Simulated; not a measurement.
# Te3NiCd3Pd2, PBE0: a self-consistent calculation at fixed positions

Program: an electronic-structure code (development build), plane waves with its own PAW datasets. The cell is a crystal's, with a point defect. It was generated, and needn't be a real material.

## Input

Lengths are in Å, energies in eV and positions fractional. Keys for the starting density, mixing and convergence are left out.

```yaml
crystal:
  lattice:
    - [7.824834, -0.011268, 0.036151]
    - [-3.922175, 6.942408, -0.006333]
    - [0.018491, 0.006935, 3.958364]
  atoms:
    - { symbol: Te, position: [0.624786, 0.010697, 0.470443] }
    - { symbol: Te, position: [0.421355, 0.445798, 0.497296] }
    - { symbol: Te, position: [0.998335, 0.570255, 0.541274] }
    - { symbol: Ni, position: [0.982758, 0.020888, 0.470694] }
    - { symbol: Cd, position: [0.251648, 0.021529, 0.006354] }
    - { symbol: Cd, position: [0.782184, 0.765353, 0.950485] }
    - { symbol: Cd, position: [0.988582, 0.240195, 0.949864] }
    - { symbol: Pd, position: [0.294363, 0.674032, 0.035496] }
    - { symbol: Pd, position: [0.674047, 0.397852, 0.042395] }
kpoints:
  mp_grid: { grid: [2, 2, 3], shift: [0, 0, 0] }
magnetization:
  spin_polarized: false
scf:
  occupations: { method: fermi_dirac }
hamiltonian:
  pseudopotentials: { kind: paw }
  xc: pbe0
basis:
  ecutwfc: 420
```

## Result

The hybrid ran on the mesh above. Its free energy and density were then corrected to a 3×3×5 mesh, by adding the change that a PBE run showed between the two meshes.

- Free energy: -65510.1294 eV per cell, -7278.9033 eV per atom (its zero depends on the PAW datasets)
- Valence electrons: 162
- k-points at the start of the run: 8
- Spin: not polarised

Electrons near each atom are the smooth valence density's integral over a sphere (radii in Å: Te 1.40, Ni 1.38, Cd 1.40, Pd 1.40). The spheres may overlap, only waves up to 11 Å⁻¹ are summed, and the values aren't ionic charges.

| Atom | Electrons |
|---|---|
| Te 1 | 13.97 |
| Te 2 | 13.92 |
| Te 3 | 13.99 |
| Ni 4 | 17.47 |
| Cd 5 | 18.54 |
| Cd 6 | 18.66 |
| Cd 7 | 18.65 |
| Pd 8 | 17.13 |
| Pd 9 | 17.16 |

Long-wave Fourier components of the smooth valence density, as its integral over the cell times exp(-iG·r), in electrons:

| h k l | d, Å | Re | Im |
|---|---|---|---|
| 0 1 0 | 6.937 | 5.07 | 0.42 |
| 1 -1 0 | 6.824 | 12.6 | 2.61 |
| 1 0 0 | 6.807 | 18.1 | 5.03 |
| 1 -2 0 | 3.986 | 12.5 | 7.96 |
| 1 1 0 | 3.976 | 16.1 | -8.10 |
| 0 0 1 | 3.958 | 23.5 | 0.09 |
| 2 -1 0 | 3.912 | 8.99 | 21.7 |
| 0 2 0 | 3.468 | 20.7 | -7.76 |
| 0 1 1 | 3.443 | -5.68 | 0.85 |
| 1 0 1 | 3.436 | -3.93 | 4.31 |
| 1 -1 1 | 3.433 | -5.92 | -9.80 |
| 0 1 -1 | 3.433 | -3.32 | 6.15 |
| 1 -1 -1 | 3.414 | -0.06 | -16.2 |
| 2 -2 0 | 3.412 | 4.83 | -8.03 |

This state isn't known to be the ground state.
